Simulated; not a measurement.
# Cl6K2Ti, a composed functional +U: a self-consistent calculation at fixed positions

Program: an electronic-structure code (development build), plane waves with its own PAW datasets. The cell is a slab in vacuum. It was generated, and needn't be a real material.

## Input

Lengths are in Å, energies in eV and positions fractional. Keys for the starting density, mixing and convergence are left out.

```yaml
crystal:
  lattice:
    - [6.858039, 0.0, 0.0]
    - [-0.013759, -6.624387, 0.0]
    - [0.0, 0.0, 15.72191]
  atoms:
    - { symbol: Cl, position: [0.119942, 0.852524, 0.218929] }
    - { symbol: Cl, position: [0.363385, 0.11297, 0.069254] }
    - { symbol: Cl, position: [0.61177, 0.350302, 0.228319] }
    - { symbol: Cl, position: [0.889138, 0.630822, 0.074081] }
    - { symbol: Cl, position: [0.373635, 0.624884, 0.069366] }
    - { symbol: Cl, position: [0.854874, 0.107356, 0.070778] }
    - { symbol: K, position: [0.6065, 0.856137, 0.228817] }
    - { symbol: K, position: [0.11182, 0.348408, 0.221633] }
    - { symbol: Ti, position: [0.107425, 0.865046, 0.072874] }
kpoints:
  mp_grid: { grid: [3, 3, 1], shift: [0.0, 0.5, 0.0] }
magnetization:
  spin_polarized: false
scf:
  occupations: { method: fermi_dirac }
hamiltonian:
  pseudopotentials: { kind: paw }
  xc: { exchange: r2scan, correlation: pbe }
  hubbard:
    projectors: all-electron-ortho-atomic
    sites: [{ species: Ti, l: d, u_eff: 1.42 }]
basis:
  ecutwfc: 500
```

## Result

- Free energy: -12106.1731 eV per cell, -1345.1303 eV per atom (its zero depends on the PAW datasets)
- Energy extrapolated to zero smearing: -12106.1728 eV per cell
- Valence electrons: 72
- k-points at the start of the run: 5
- Spin: not polarised

Electrons near each atom are the smooth valence density's integral over a sphere (radii in Å: Cl 1.28, K 1.40, Ti 1.40). The spheres may overlap, only waves up to 11 Å⁻¹ are summed, and the values aren't ionic charges.

| Atom | Electrons |
|---|---|
| Cl 1 | 6.30 |
| Cl 2 | 6.23 |
| Cl 3 | 6.22 |
| Cl 4 | 6.31 |
| Cl 5 | 6.22 |
| Cl 6 | 6.23 |
| K 7 | 7.79 |
| K 8 | 7.80 |
| Ti 9 | 10.93 |

Eigenvalues of the Hubbard occupation matrices (for one spin):

- Ti 9 3d: 0.16 0.18 0.18 0.26 0.38

Long-wave Fourier components of the smooth valence density, as its integral over the cell times exp(-iG·r), in electrons:

| h k l | d, Å | Re | Im |
|---|---|---|---|
| 0 0 1 | 15.722 | 40.3 | -47.7 |
| 0 0 2 | 7.861 | -4.69 | -37.7 |
| 1 0 0 | 6.858 | 7.53 | -7.01 |
| 0 1 0 | 6.624 | 7.92 | 8.11 |
| 1 0 1 | 6.286 | 4.52 | -9.63 |
| 1 0 -1 | 6.286 | 10.5 | -3.43 |
| 0 1 1 | 6.105 | 10.3 | 4.02 |
| 0 1 -1 | 6.105 | 3.51 | 11.0 |
| 0 0 3 | 5.241 | -4.80 | -8.79 |
| 1 0 2 | 5.168 | -0.71 | -11.2 |
| 1 0 -2 | 5.168 | 10.9 | 3.08 |
| 0 1 2 | 5.066 | 10.7 | -0.65 |
| 0 1 -2 | 5.066 | -2.22 | 10.9 |
| 1 -1 0 | 4.770 | -0.38 | -6.49 |

This state isn't known to be the ground state.
